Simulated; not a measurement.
# TiS2Li3Ni2N2, r2SCAN: a self-consistent calculation at fixed positions

Program: an electronic-structure code (development build), plane waves with its own PAW datasets. The cell is a stack of two films. It was generated, and needn't be a real material.

## Input

Lengths are in Å, energies in eV and positions fractional. Keys for the starting density, mixing and convergence are left out.

```yaml
crystal:
  lattice:
    - [3.360833, 0.024815, -0.026216]
    - [0.854428, 3.436846, -0.049023]
    - [-0.099286, -0.166981, 12.651327]
  atoms:
    - { symbol: Ti, position: [0.109111, 0.184228, 0.355959], spin: 1.0 }
    - { symbol: S, position: [0.448581, 0.499102, 0.060163], spin: 0.0 }
    - { symbol: S, position: [0.783744, 0.845535, 0.26957], spin: 0.0 }
    - { symbol: Li, position: [0.135656, 0.220329, 0.15698], spin: 0.0 }
    - { symbol: Ni, position: [0.588028, 0.107943, 0.542448], spin: -2.0 }
    - { symbol: Ni, position: [0.584, 0.581577, 0.808723], spin: -2.0 }
    - { symbol: "N", position: [0.09898, 0.113814, 0.532226], spin: 0.0 }
    - { symbol: "N", position: [0.137224, 0.580351, 0.818082], spin: 0.0 }
    - { symbol: Li, position: [0.121271, 0.584497, 0.625507], spin: 0.0 }
    - { symbol: Li, position: [0.138083, 0.087352, 0.910603], spin: 0.0 }
kpoints:
  mp_grid: { grid: [6, 5, 2], shift: [0.0, 0.5, 0.5] }
magnetization:
  spin_polarized: true
scf:
  occupations: { method: fermi_dirac }
hamiltonian:
  pseudopotentials: { kind: paw }
  xc: r2scan
basis:
  ecutwfc: 500
```

## Result

- Free energy: -17393.7148 eV per cell, -1739.3715 eV per atom (its zero depends on the PAW datasets)
- Energy extrapolated to zero smearing: -17393.6281 eV per cell
- Valence electrons: 79
- k-points at the start of the run: 30
- Spin: collinear
- Total spin moment of the cell: about 0.7 μB

Electrons near each atom are the smooth valence density's integral over a sphere (radii in Å: Ti 1.40, S 1.32, Li 1.40, Ni 1.38, N 1.02). The spheres may overlap, only waves up to 11 Å⁻¹ are summed, and the values aren't ionic charges. The spin moments are the program's own, from other spheres that don't overlap.

| Atom | Electrons | Spin moment, μB |
|---|---|---|
| Ti 1 | 11.08 | 0.58 |
| S 2 | 5.20 | -0.12 |
| S 3 | 5.61 | -0.03 |
| Li 4 | 3.29 | 0.00 |
| Ni 5 | 18.85 | 0.01 |
| Ni 6 | 18.91 | -0.02 |
| N 7 | 5.16 | -0.02 |
| N 8 | 5.25 | -0.01 |
| Li 9 | 3.06 | 0.00 |
| Li 10 | 2.90 | 0.00 |

Long-wave Fourier components of the smooth valence density, as its integral over the cell times exp(-iG·r), in electrons:

| h k l | d, Å | Re | Im |
|---|---|---|---|
| 0 0 1 | 12.647 | -13.9 | 10.9 |
| 0 0 2 | 6.324 | -0.22 | 9.56 |
| 0 0 3 | 4.216 | -21.4 | 4.94 |
| 0 1 0 | 3.430 | 0.46 | -9.32 |
| 0 1 -1 | 3.332 | -11.3 | 30.4 |
| 0 1 1 | 3.289 | -31.4 | 0.97 |
| 1 0 0 | 3.256 | -11.3 | 2.42 |
| 0 0 4 | 3.162 | 1.60 | -37.0 |
| 1 0 -1 | 3.159 | 6.05 | 12.3 |
| 1 0 1 | 3.146 | -6.54 | -18.3 |
| 0 1 -2 | 3.047 | 23.6 | -7.05 |
| 0 1 2 | 2.983 | 13.6 | -24.2 |
| 1 0 -2 | 2.905 | -5.78 | -5.29 |
| 1 0 2 | 2.884 | -1.69 | 3.32 |

This state isn't known to be the ground state.
